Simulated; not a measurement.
# H2Y2C, a composed functional: a self-consistent calculation at fixed positions

Program: an electronic-structure code (development build), plane waves with its own PAW datasets. The cell matches entry 1531885 of the Crystallography Open Database, at 1.008 times its volume per atom.

## Input

Lengths are in Å, energies in eV and positions fractional. Keys for the starting density, mixing and convergence are left out.

```yaml
crystal:
  lattice:
    - [1.832986, 3.174822, 0.0]
    - [-1.832986, 3.174822, 0.0]
    - [0.0, 0.0, 6.014315]
  atoms:
    - { symbol: H, position: [0.3333, 0.3334, 0.607] }
    - { symbol: H, position: [0.6667, 0.6666, 0.393] }
    - { symbol: "Y", position: [0.3333, 0.3334, 0.2265] }
    - { symbol: "Y", position: [0.6667, 0.6666, 0.7735] }
    - { symbol: C, position: [0.0, 0.0, 0.0] }
kpoints:
  mp_grid: { grid: [4, 4, 2], shift: [0, 0, 0] }
magnetization:
  spin_polarized: false
scf:
  occupations: { method: fermi_dirac }
hamiltonian:
  pseudopotentials: { kind: paw }
  xc:
    exchange: pbe
    correlation: pbe
    exx: [{ coeff: 0.333, omega: 0.52 }, { coeff: 0.055 }]
basis:
  ecutwfc: 420
```

## Result

The hybrid ran on the mesh above. Its free energy and density were then corrected to a 6×6×3 mesh, by adding the change that a PBE run showed between the two meshes.

- Free energy: -7989.4380 eV per cell, -1597.8876 eV per atom (its zero depends on the PAW datasets)
- Valence electrons: 28
- k-points at the start of the run: 14
- Spin: not polarised

Electrons near each atom are the smooth valence density's integral over a sphere (radii in Å: H 0.66, Y 1.40, C 1.06). The spheres may overlap, only waves up to 11 Å⁻¹ are summed, and the values aren't ionic charges.

| Atom | Electrons |
|---|---|
| H 1 | 0.68 |
| H 2 | 0.68 |
| Y 3 | 8.90 |
| Y 4 | 8.90 |
| C 5 | 3.68 |

Long-wave Fourier components of the smooth valence density, as its integral over the cell times exp(-iG·r), in electrons:

| h k l | d, Å | Re | Im |
|---|---|---|---|
| 0 0 1 | 6.014 | 4.92 | 0.00 |
| 0 1 0 | 3.175 | -3.78 | 0.00 |
| 1 1 0 | 3.175 | -3.77 | 0.00 |
| 1 0 0 | 3.175 | -3.77 | 0.00 |
| 0 0 2 | 3.007 | -7.22 | 0.00 |
| 0 1 1 | 2.808 | -5.32 | 0.00 |
| 0 1 -1 | 2.808 | 9.74 | 0.00 |
| 1 0 1 | 2.808 | -5.32 | 0.00 |
| 1 0 -1 | 2.808 | 9.73 | 0.00 |
| 1 1 1 | 2.808 | 9.73 | 0.00 |
| 1 1 -1 | 2.808 | -5.32 | 0.00 |
| 0 1 2 | 2.183 | 1.87 | 0.00 |
| 0 1 -2 | 2.183 | 7.09 | 0.00 |
| 1 0 2 | 2.183 | 1.87 | 0.00 |

This state isn't known to be the ground state.
